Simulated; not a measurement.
# CoSe4MgMo, PBE: a self-consistent calculation at fixed positions

Program: an electronic-structure code (development build), plane waves with its own PAW datasets. The cell is a crystal's, with a point defect. It was generated, and needn't be a real material.

## Input

Lengths are in Å, energies in eV and positions fractional. Keys for the starting density, mixing and convergence are left out.

```yaml
crystal:
  lattice:
    - [-0.028749, 3.490354, -0.03356]
    - [3.822578, -1.830455, 5.640441]
    - [2.909532, 0.027856, -5.602989]
  atoms:
    - { symbol: Co, position: [0.03331, 0.014304, 0.005469] }
    - { symbol: Se, position: [0.390524, 0.719914, 0.010842] }
    - { symbol: Se, position: [0.590491, 0.25274, 0.974387] }
    - { symbol: Se, position: [0.079499, 0.190172, 0.456405] }
    - { symbol: Se, position: [0.899393, 0.780059, 0.552526] }
    - { symbol: Mg, position: [0.199156, 0.50933, 0.292109] }
    - { symbol: Mo, position: [0.771306, 0.505448, 0.690622] }
kpoints:
  mp_grid: { grid: [5, 3, 3], shift: [0.5, 0.5, 0.5] }
magnetization:
  spin_polarized: false
scf:
  occupations: { method: fermi_dirac }
  lower_state_search: "off"
hamiltonian:
  pseudopotentials: { kind: paw }
  xc: pbe
basis:
  ecutwfc: 420
```

## Result

- Free energy: -33884.6831 eV per cell, -4840.6690 eV per atom (its zero depends on the PAW datasets)
- Energy extrapolated to zero smearing: -33884.6066 eV per cell
- Valence electrons: 105
- k-points at the start of the run: 23
- Spin: not polarised

Electrons near each atom are the smooth valence density's integral over a sphere (radii in Å: Co 1.39, Se 1.40, Mg 1.40, Mo 1.40). The spheres may overlap, only waves up to 11 Å⁻¹ are summed, and the values aren't ionic charges.

| Atom | Electrons |
|---|---|
| Co 1 | 16.63 |
| Se 2 | 15.16 |
| Se 3 | 15.14 |
| Se 4 | 15.06 |
| Se 5 | 15.23 |
| Mg 6 | 9.28 |
| Mo 7 | 12.71 |

Long-wave Fourier components of the smooth valence density, as its integral over the cell times exp(-iG·r), in electrons:

| h k l | d, Å | Re | Im |
|---|---|---|---|
| 0 1 0 | 5.970 | -0.12 | -0.01 |
| 0 1 -1 | 5.611 | 16.3 | 0.94 |
| 0 0 1 | 5.551 | 9.92 | 3.80 |
| 0 2 -1 | 3.387 | 8.38 | -0.32 |
| 1 -1 0 | 3.371 | 15.3 | -3.46 |
| 0 1 1 | 3.347 | 5.79 | -3.50 |
| 1 0 0 | 3.328 | 17.1 | -1.15 |
| 0 1 -2 | 3.156 | 10.7 | -3.64 |
| 1 -1 1 | 3.066 | 6.99 | 1.44 |
| 1 0 -1 | 3.043 | -5.09 | -3.61 |
| 0 2 0 | 2.985 | -12.0 | -10.7 |
| 0 2 -2 | 2.806 | -38.0 | -5.45 |
| 0 0 2 | 2.775 | 37.9 | -1.29 |
| 1 -2 1 | 2.757 | 31.9 | -7.48 |

This state isn't known to be the ground state.
